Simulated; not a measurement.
# SnO3Ca, r2SCANh: a self-consistent calculation at fixed positions

Program: an electronic-structure code (development build), plane waves with its own PAW datasets. The cell matches entry 1541988 of the Crystallography Open Database, at 1.043 times its volume per atom.

## Input

Lengths are in Å, energies in eV and positions fractional. Keys for the starting density, mixing and convergence are left out.

```yaml
crystal:
  lattice:
    - [3.853863, 0.0, 0.0]
    - [0.0, 3.853863, 0.0]
    - [0.0, 0.0, 3.853863]
  atoms:
    - { symbol: Sn, position: [0.0, 0.0, 0.0] }
    - { symbol: O, position: [0.0, 0.5, 0.5] }
    - { symbol: O, position: [0.5, 0.0, 0.5] }
    - { symbol: O, position: [0.5, 0.5, 0.0] }
    - { symbol: Ca, position: [0.5, 0.5, 0.5] }
kpoints:
  mp_grid: { grid: [3, 3, 3], shift: [0, 0, 0] }
magnetization:
  spin_polarized: false
scf:
  occupations: { method: methfessel_paxton, width: 0.1549 }
hamiltonian:
  pseudopotentials: { kind: paw }
  xc: r2scanh
basis:
  ecutwfc: 500
```

## Result

The hybrid ran on the mesh above. Its free energy and density were then corrected to a 5×5×5 mesh, by adding the change that an r2SCAN run showed between the two meshes.

- Free energy: -9558.2982 eV per cell, -1911.6596 eV per atom (its zero depends on the PAW datasets)
- Valence electrons: 42
- k-points at the start of the run: 4
- Spin: not polarised

Electrons near each atom are the smooth valence density's integral over a sphere (radii in Å: Sn 1.40, O 0.95, Ca 1.40). The spheres may overlap, only waves up to 11 Å⁻¹ are summed, and the values aren't ionic charges.

| Atom | Electrons |
|---|---|
| Sn 1 | 11.84 |
| O 2 | 5.67 |
| O 3 | 5.67 |
| O 4 | 5.67 |
| Ca 5 | 10.54 |

Long-wave Fourier components of the smooth valence density, as the integral over the cell of the density times exp(-iG·r), in electrons:

| h k l | d, Å | Re | Im |
|---|---|---|---|
| 0 0 1 | 3.854 | -2.34 | 0.00 |
| 0 1 0 | 3.854 | -2.34 | 0.00 |
| 1 0 0 | 3.854 | -2.34 | 0.00 |
| 0 1 1 | 2.725 | 8.45 | 0.00 |
| 0 1 -1 | 2.725 | 8.45 | 0.00 |
| 1 0 1 | 2.725 | 8.45 | 0.00 |
| 1 0 -1 | 2.725 | 8.45 | 0.00 |
| 1 1 0 | 2.725 | 8.45 | 0.00 |
| 1 -1 0 | 2.725 | 8.45 | 0.00 |
| 1 1 1 | 2.225 | 12.2 | 0.00 |
| 1 1 -1 | 2.225 | 12.2 | 0.00 |
| 1 -1 1 | 2.225 | 12.2 | 0.00 |
| 1 -1 -1 | 2.225 | 12.2 | 0.00 |
| 0 0 2 | 1.927 | 17.0 | 0.00 |

This state isn't known to be the ground state.
